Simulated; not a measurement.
# Co2Cu4O6, PBE: a self-consistent calculation at fixed positions

Program: an electronic-structure code (development build), plane waves with its own PAW datasets. The cell is strained, with displaced atoms. It was generated, and needn't be a real material.

## Input

Lengths are in Å, energies in eV and positions fractional. Keys for the starting density, mixing and convergence are left out.

```yaml
crystal:
  lattice:
    - [9.657623, 0.06572, -0.022875]
    - [0.027802, 4.054189, 0.026082]
    - [-0.007775, 0.020957, 3.24777]
  atoms:
    - { symbol: Co, position: [0.243537, 0.248031, 0.335504] }
    - { symbol: Co, position: [0.750636, 0.744566, 0.647545] }
    - { symbol: Cu, position: [0.084631, 0.760458, 0.795872] }
    - { symbol: Cu, position: [0.422032, 0.742164, 0.796597] }
    - { symbol: Cu, position: [0.583876, 0.24419, 0.20116] }
    - { symbol: Cu, position: [0.913688, 0.265939, 0.192038] }
    - { symbol: O, position: [0.244473, 0.761131, 0.442447] }
    - { symbol: O, position: [0.747466, 0.264023, 0.555391] }
    - { symbol: O, position: [0.092732, 0.260442, 0.889879] }
    - { symbol: O, position: [0.410043, 0.262988, 0.868099] }
    - { symbol: O, position: [0.578244, 0.747597, 0.142221] }
    - { symbol: O, position: [0.908705, 0.745079, 0.145348] }
kpoints:
  mp_grid: { grid: [2, 5, 6], shift: [0.5, 0.0, 0.0] }
magnetization:
  spin_polarized: false
scf:
  occupations: { method: fermi_dirac }
  lower_state_search: "off"
hamiltonian:
  pseudopotentials: { kind: paw }
  xc: pbe
basis:
  ecutwfc: 420
```

## Result

- Free energy: -40147.6131 eV per cell, -3345.6344 eV per atom (its zero depends on the PAW datasets)
- Energy extrapolated to zero smearing: -40147.4393 eV per cell
- Valence electrons: 146
- k-points at the start of the run: 30
- Spin: not polarised

Electrons near each atom are the smooth valence density's integral over a sphere (radii in Å: Co 1.39, Cu 1.40, O 0.95). The spheres may overlap, only waves up to 11 Å⁻¹ are summed, and the values aren't ionic charges.

| Atom | Electrons |
|---|---|
| Co 1 | 16.47 |
| Co 2 | 16.40 |
| Cu 3 | 18.78 |
| Cu 4 | 18.90 |
| Cu 5 | 18.84 |
| Cu 6 | 18.81 |
| O 7 | 5.61 |
| O 8 | 5.62 |
| O 9 | 5.60 |
| O 10 | 5.58 |
| O 11 | 5.61 |
| O 12 | 5.59 |

Long-wave Fourier components of the smooth valence density, as the integral over the cell of the density times exp(-iG·r), in electrons:

| h k l | d, Å | Re | Im |
|---|---|---|---|
| 1 0 0 | 9.657 | 0.02 | 0.36 |
| 2 0 0 | 4.828 | 3.04 | -1.76 |
| 0 1 0 | 4.054 | -2.15 | 0.08 |
| 1 1 0 | 3.756 | 3.21 | -2.40 |
| 1 -1 0 | 3.720 | -3.69 | -1.27 |
| 0 0 1 | 3.248 | 7.78 | -1.32 |
| 3 0 0 | 3.219 | -5.93 | -0.02 |
| 2 1 0 | 3.126 | -0.96 | -1.54 |
| 2 -1 0 | 3.084 | 0.22 | -5.19 |
| 1 0 -1 | 3.083 | -10.3 | -0.35 |
| 1 0 1 | 3.074 | 10.9 | -1.75 |
| 2 0 -1 | 2.701 | 34.4 | 0.00 |
| 2 0 1 | 2.689 | 33.5 | 2.35 |
| 0 1 1 | 2.551 | -56.1 | -2.86 |

This state isn't known to be the ground state. Spin polarisation was switched off, and a magnetic state may lie much lower.
